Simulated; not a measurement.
# Hg2Bi4S8, PBEsol: a self-consistent calculation at fixed positions

Program: an electronic-structure code (development build), plane waves with its own PAW datasets. The cell is disordered. It was generated, and needn't be a real material.

## Input

Lengths are in Å, energies in eV and positions fractional. Keys for the starting density, mixing and convergence are left out.

```yaml
crystal:
  lattice:
    - [5.721239, 0.13724, -0.716616]
    - [-1.140956, 7.953225, 0.371507]
    - [-1.217453, 0.770574, 7.695267]
  atoms:
    - { symbol: Hg, position: [0.646418, 0.720397, 0.371576] }
    - { symbol: Hg, position: [0.891805, 0.387912, 0.463286] }
    - { symbol: Bi, position: [0.309969, 0.652651, 0.639548] }
    - { symbol: Bi, position: [0.0392, 0.009406, 0.522208] }
    - { symbol: Bi, position: [0.236184, 0.258371, 0.836689] }
    - { symbol: Bi, position: [0.190574, 0.510926, 0.113147] }
    - { symbol: S, position: [0.861829, 0.672015, 0.75308] }
    - { symbol: S, position: [0.406718, 0.347721, 0.503724] }
    - { symbol: S, position: [0.693827, 0.345377, 0.096686] }
    - { symbol: S, position: [0.918014, 0.952758, 0.911692] }
    - { symbol: S, position: [0.647498, 0.680139, 0.015248] }
    - { symbol: S, position: [0.567535, 0.998871, 0.605503] }
    - { symbol: S, position: [0.145124, 0.825511, 0.248611] }
    - { symbol: S, position: [0.302487, 0.152099, 0.241654] }
kpoints:
  mp_grid: { grid: [3, 3, 3], shift: [0.0, 0.5, 0.5] }
magnetization:
  spin_polarized: false
scf:
  occupations: { method: fermi_dirac }
  lower_state_search: "off"
hamiltonian:
  pseudopotentials: { kind: paw }
  xc: pbesol
basis:
  ecutwfc: 420
```

## Result

- Free energy: -83378.6174 eV per cell, -5955.6155 eV per atom (its zero depends on the PAW datasets)
- Energy extrapolated to zero smearing: -83378.4618 eV per cell
- Valence electrons: 148
- k-points at the start of the run: 14
- Spin: not polarised

Electrons near each atom are the smooth valence density's integral over a sphere (radii in Å: Hg 1.40, Bi 1.40, S 1.32). The spheres may overlap, only waves up to 11 Å⁻¹ are summed, and the values aren't ionic charges.

| Atom | Electrons |
|---|---|
| Hg 1 | 18.51 |
| Hg 2 | 18.52 |
| Bi 3 | 12.65 |
| Bi 4 | 12.63 |
| Bi 5 | 12.68 |
| Bi 6 | 12.60 |
| S 7 | 5.07 |
| S 8 | 5.09 |
| S 9 | 5.02 |
| S 10 | 4.97 |
| S 11 | 5.01 |
| S 12 | 5.05 |
| S 13 | 5.05 |
| S 14 | 5.02 |

Long-wave Fourier components of the smooth valence density, as its integral over the cell times exp(-iG·r), in electrons:

| h k l | d, Å | Re | Im |
|---|---|---|---|
| 0 1 0 | 7.907 | -20.8 | 6.60 |
| 0 0 1 | 7.458 | -30.2 | -5.40 |
| 0 1 1 | 5.840 | 3.55 | 2.64 |
| 1 0 0 | 5.528 | 11.4 | -7.43 |
| 1 0 -1 | 5.122 | -16.8 | -17.1 |
| 0 1 -1 | 5.088 | -9.46 | -14.4 |
| 1 -1 0 | 4.716 | 17.4 | 13.7 |
| 1 -1 -1 | 4.677 | 8.78 | -6.54 |
| 1 1 0 | 4.366 | -9.48 | -13.6 |
| 1 1 -1 | 3.999 | 3.11 | 20.3 |
| 1 0 1 | 3.975 | 8.05 | -10.7 |
| 0 2 0 | 3.953 | -8.79 | 1.19 |
| 0 0 2 | 3.729 | 16.8 | 3.32 |
| 0 2 1 | 3.710 | 7.20 | -6.15 |

This state isn't known to be the ground state.
